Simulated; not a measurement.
# Br2Y2Yb3NIn, r2SCAN: a self-consistent calculation at fixed positions

Program: an electronic-structure code (development build), plane waves with its own PAW datasets. The cell is a stack of two films. It was generated, and needn't be a real material.

## Input

Lengths are in Å, energies in eV and positions fractional. Keys for the starting density, mixing and convergence are left out.

```yaml
crystal:
  lattice:
    - [10.204817, 0.012379, -0.020743]
    - [0.005242, 4.317934, -0.000772]
    - [-0.011983, -0.001054, 5.863854]
  atoms:
    - { symbol: Br, position: [0.037055, 0.178962, 0.384986] }
    - { symbol: Br, position: [0.74785, 0.672705, 0.109705] }
    - { symbol: "Y", position: [0.546861, 0.180009, 0.215736] }
    - { symbol: "Y", position: [0.235289, 0.6779, 0.277164] }
    - { symbol: Yb, position: [0.859928, 0.655039, 0.598217] }
    - { symbol: Yb, position: [0.363263, 0.152361, 0.599386] }
    - { symbol: Yb, position: [0.561968, 0.663101, 0.807378] }
    - { symbol: "N", position: [0.361759, 0.662275, 0.606301] }
    - { symbol: In, position: [0.065785, 0.151557, 0.800809] }
kpoints:
  mp_grid: { grid: [2, 4, 3], shift: [0.0, 0.0, 0.5] }
magnetization:
  spin_polarized: false
scf:
  occupations: { method: gaussian, width: 0.0377 }
  lower_state_search: standard
hamiltonian:
  pseudopotentials: { kind: paw }
  xc: r2scan
basis:
  ecutwfc: 500
```

## Result

- Free energy: -60722.3276 eV per cell, -6746.9253 eV per atom (its zero depends on the PAW datasets)
- Energy extrapolated to zero smearing: -60722.3224 eV per cell
- Valence electrons: 126
- k-points at the start of the run: 14
- Spin: not polarised

Electrons near each atom are the smooth valence density's integral over a sphere (radii in Å: Br 1.40, Y 1.40, Yb 1.40, N 1.02, In 1.40). The spheres may overlap, only waves up to 11 Å⁻¹ are summed, and the values aren't ionic charges.

| Atom | Electrons |
|---|---|
| Br 1 | 6.27 |
| Br 2 | 6.22 |
| Y 3 | 8.84 |
| Y 4 | 8.83 |
| Yb 5 | 22.02 |
| Yb 6 | 22.41 |
| Yb 7 | 22.21 |
| N 8 | 4.87 |
| In 9 | 11.53 |

Long-wave Fourier components of the smooth valence density, as its integral over the cell times exp(-iG·r), in electrons:

| h k l | d, Å | Re | Im |
|---|---|---|---|
| 1 0 0 | 10.205 | -16.2 | -1.87 |
| 0 0 1 | 5.864 | -26.6 | 34.0 |
| 2 0 0 | 5.102 | 12.4 | 14.6 |
| 1 0 -1 | 5.093 | -2.13 | 17.5 |
| 1 0 1 | 5.075 | -11.0 | 3.46 |
| 0 1 0 | 4.318 | -6.59 | 12.2 |
| 1 1 0 | 3.980 | -26.5 | -20.6 |
| 1 -1 0 | 3.973 | 27.1 | -17.7 |
| 2 0 -1 | 3.857 | 19.9 | -54.6 |
| 2 0 1 | 3.841 | -2.26 | -23.5 |
| 0 1 -1 | 3.478 | 8.15 | 8.01 |
| 0 1 1 | 3.476 | -11.6 | -1.77 |
| 3 0 0 | 3.402 | -3.76 | 10.1 |
| 2 1 0 | 3.300 | 3.85 | -10.4 |

This state isn't known to be the ground state.
